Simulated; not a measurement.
# OsO6HoEr2, PBE: a self-consistent calculation at fixed positions

Program: an electronic-structure code (development build), plane waves with its own PAW datasets. The cell is a known structure type with other elements put in, at an estimated volume. It was generated, and needn't be a real material.

## Input

Lengths are in Å, energies in eV and positions fractional. Keys for the starting density, mixing and convergence are left out.

```yaml
crystal:
  lattice:
    - [0.0, 3.98777677, 3.98777677]
    - [3.98777677, 0.0, 3.98777677]
    - [3.98777677, 3.98777677, 0.0]
  atoms:
    - { symbol: Os, position: [0.0, 0.0, 0.0] }
    - { symbol: O, position: [0.75, 0.25, 0.25] }
    - { symbol: O, position: [0.25, 0.75, 0.25] }
    - { symbol: O, position: [0.25, 0.75, 0.75] }
    - { symbol: O, position: [0.75, 0.25, 0.75] }
    - { symbol: O, position: [0.25, 0.25, 0.75] }
    - { symbol: O, position: [0.75, 0.75, 0.25] }
    - { symbol: Ho, position: [0.5, 0.5, 0.5] }
    - { symbol: Er, position: [0.25, 0.25, 0.25] }
    - { symbol: Er, position: [0.75, 0.75, 0.75] }
kpoints:
  mp_grid: { grid: [4, 4, 4], shift: [0.0, 0.0, 0.0] }
magnetization:
  spin_polarized: true
scf:
  occupations: { method: fermi_dirac }
hamiltonian:
  pseudopotentials: { kind: paw }
  xc: pbe
basis:
  ecutwfc: 420
```

## Result

- Free energy: -50289.2191 eV per cell, -5028.9219 eV per atom (its zero depends on the PAW datasets)
- Energy extrapolated to zero smearing: -50289.0063 eV per cell
- Valence electrons: 117
- k-points at the start of the run: 36 (the crystal's symmetry wasn't imposed)
- Spin: collinear
- Total spin moment of the cell: about 10.8 μB

Electrons near each atom are the smooth valence density's integral over a sphere (radii in Å: Os 1.40, O 0.95, Ho 1.40, Er 1.40). The spheres may overlap, only waves up to 11 Å⁻¹ are summed, and the values aren't ionic charges. The spin moments are the program's own, from other spheres that don't overlap.

| Atom | Electrons | Spin moment, μB |
|---|---|---|
| Os 1 | 15.50 | 0.86 |
| O 2 | 5.77 | 0.10 |
| O 3 | 5.77 | 0.10 |
| O 4 | 5.77 | 0.10 |
| O 5 | 5.77 | 0.10 |
| O 6 | 5.77 | 0.10 |
| O 7 | 5.77 | 0.10 |
| Ho 8 | 20.24 | 3.94 |
| Er 9 | 19.74 | 2.39 |
| Er 10 | 19.74 | 2.39 |

Long-wave Fourier components of the smooth valence density, as its integral over the cell times exp(-iG·r), in electrons:

| h k l | d, Å | Re | Im |
|---|---|---|---|
| 0 0 1 | 4.605 | -4.76 | 0.00 |
| 0 1 0 | 4.605 | -4.76 | 0.00 |
| 1 0 0 | 4.605 | -4.76 | 0.00 |
| 1 1 1 | 4.605 | -4.76 | 0.00 |
| 0 1 1 | 3.988 | 3.87 | 0.00 |
| 1 0 1 | 3.988 | 3.87 | 0.00 |
| 1 1 0 | 3.988 | 3.87 | 0.00 |
| 0 1 -1 | 2.820 | 40.6 | 0.00 |
| 1 0 -1 | 2.820 | 40.6 | 0.00 |
| 1 1 2 | 2.820 | 40.6 | 0.00 |
| 1 2 1 | 2.820 | 40.6 | 0.00 |
| 1 -1 0 | 2.820 | 40.6 | 0.00 |
| 2 1 1 | 2.820 | 40.6 | 0.00 |
| 0 1 2 | 2.405 | -4.35 | 0.00 |

This state isn't known to be the ground state. An open f shell has many self-consistent states, and a run often ends in a higher one.
